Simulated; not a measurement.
# TaF3, PBEsol: a self-consistent calculation at fixed positions

Program: an electronic-structure code (development build), plane waves with its own PAW datasets. The cell is a slab in vacuum. It was generated, and needn't be a real material.

## Input

Lengths are in Å, energies in eV and positions fractional. Keys for the starting density, mixing and convergence are left out.

```yaml
crystal:
  lattice:
    - [3.955587, 0.0, 0.0]
    - [-0.020521, -3.847002, 0.0]
    - [0.0, 0.0, 15.184825]
  atoms:
    - { symbol: Ta, position: [0.009607, 0.980401, 0.074802] }
    - { symbol: F, position: [0.982513, 0.997333, 0.201487] }
    - { symbol: F, position: [0.001387, 0.507158, 0.071081] }
    - { symbol: F, position: [0.507414, 0.017254, 0.067779] }
kpoints:
  mp_grid: { grid: [5, 5, 1], shift: [0.0, 0.0, 0.0] }
magnetization:
  spin_polarized: false
scf:
  occupations: { method: gaussian, width: 0.0338 }
  lower_state_search: "off"
hamiltonian:
  pseudopotentials: { kind: paw }
  xc: pbesol
basis:
  ecutwfc: 420
```

## Result

- Free energy: -12207.0170 eV per cell, -3051.7543 eV per atom (its zero depends on the PAW datasets)
- Energy extrapolated to zero smearing: -12207.0155 eV per cell
- Valence electrons: 34
- k-points at the start of the run: 13
- Spin: not polarised

Electrons near each atom are the smooth valence density's integral over a sphere (radii in Å: Ta 1.40, F 0.96). The spheres may overlap, only waves up to 11 Å⁻¹ are summed, and the values aren't ionic charges.

| Atom | Electrons |
|---|---|
| Ta 1 | 11.98 |
| F 2 | 6.68 |
| F 3 | 6.85 |
| F 4 | 6.78 |

Long-wave Fourier components of the smooth valence density, as its integral over the cell times exp(-iG·r), in electrons:

| h k l | d, Å | Re | Im |
|---|---|---|---|
| 0 0 1 | 15.185 | 25.7 | -18.2 |
| 0 0 2 | 7.592 | 9.65 | -23.2 |
| 0 0 3 | 5.062 | -0.25 | -17.9 |
| 1 0 0 | 3.955 | 14.4 | 0.44 |
| 0 1 0 | 3.847 | 14.2 | 0.68 |
| 1 0 1 | 3.828 | 9.49 | -9.53 |
| 1 0 -1 | 3.828 | 8.50 | 9.56 |
| 0 0 4 | 3.796 | -2.43 | -13.8 |
| 0 1 1 | 3.729 | 9.32 | -8.70 |
| 0 1 -1 | 3.729 | 8.51 | 9.72 |
| 1 0 2 | 3.508 | -0.37 | -10.2 |
| 1 0 -2 | 3.508 | -0.65 | 9.04 |
| 0 1 2 | 3.432 | 0.32 | -9.00 |
| 0 1 -2 | 3.432 | -0.79 | 9.33 |

This state isn't known to be the ground state.
